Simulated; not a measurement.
# Sr4Tl4, r2SCAN: a self-consistent calculation at fixed positions

Program: an electronic-structure code (development build), plane waves with its own PAW datasets. The cell is strained, with displaced atoms. It was generated, and needn't be a real material.

## Input

Lengths are in Å, energies in eV and positions fractional. Keys for the starting density, mixing and convergence are left out.

```yaml
crystal:
  lattice:
    - [8.3039, 0.006541, 0.00958]
    - [0.006541, 8.304014, 0.007419]
    - [0.00479, 0.00371, 4.151805]
  atoms:
    - { symbol: Sr, position: [0.994872, 0.00068, 0.014383] }
    - { symbol: Sr, position: [0.998558, 0.502811, 0.008322] }
    - { symbol: Sr, position: [0.500747, 0.002409, 0.016295] }
    - { symbol: Sr, position: [0.497162, 0.494258, 0.017132] }
    - { symbol: Tl, position: [0.251471, 0.251935, 0.48869] }
    - { symbol: Tl, position: [0.256218, 0.751909, 0.50658] }
    - { symbol: Tl, position: [0.745424, 0.248003, 0.504409] }
    - { symbol: Tl, position: [0.749671, 0.749079, 0.489045] }
kpoints:
  mp_grid: { grid: [2, 2, 4], shift: [0.0, 0.0, 0.0] }
magnetization:
  spin_polarized: false
scf:
  occupations: { method: fermi_dirac }
  lower_state_search: "off"
hamiltonian:
  pseudopotentials: { kind: paw }
  xc: r2scan
basis:
  ecutwfc: 500
```

## Result

- Free energy: -60058.0761 eV per cell, -7507.2595 eV per atom (its zero depends on the PAW datasets)
- Energy extrapolated to zero smearing: -60057.8764 eV per cell
- Valence electrons: 92
- k-points at the start of the run: 12
- Spin: not polarised

Electrons near each atom are the smooth valence density's integral over a sphere (radii in Å: Sr 1.40, Tl 1.40). The spheres may overlap, only waves up to 11 Å⁻¹ are summed, and the values aren't ionic charges.

| Atom | Electrons |
|---|---|
| Sr 1 | 7.99 |
| Sr 2 | 7.99 |
| Sr 3 | 8.00 |
| Sr 4 | 8.00 |
| Tl 5 | 11.30 |
| Tl 6 | 11.29 |
| Tl 7 | 11.30 |
| Tl 8 | 11.29 |

Long-wave Fourier components of the smooth valence density, as its integral over the cell times exp(-iG·r), in electrons:

| h k l | d, Å | Re | Im |
|---|---|---|---|
| 0 1 0 | 8.304 | 0.09 | -0.34 |
| 1 0 0 | 8.304 | -0.96 | 0.26 |
| 1 1 0 | 5.876 | -0.03 | 0.90 |
| 1 -1 0 | 5.867 | 0.00 | -0.03 |
| 0 2 0 | 4.152 | -11.8 | 0.09 |
| 2 0 0 | 4.152 | -11.8 | 1.00 |
| 0 0 1 | 4.152 | -11.9 | -2.85 |
| 1 0 1 | 3.717 | 0.81 | 0.52 |
| 0 1 1 | 3.716 | -0.23 | -0.38 |
| 1 2 0 | 3.716 | 1.42 | -0.34 |
| 2 1 0 | 3.716 | -1.02 | -0.20 |
| 1 -2 0 | 3.711 | -0.05 | 0.65 |
| 2 -1 0 | 3.711 | 0.90 | 0.21 |
| 0 1 -1 | 3.711 | 0.10 | -0.04 |

This state isn't known to be the ground state.
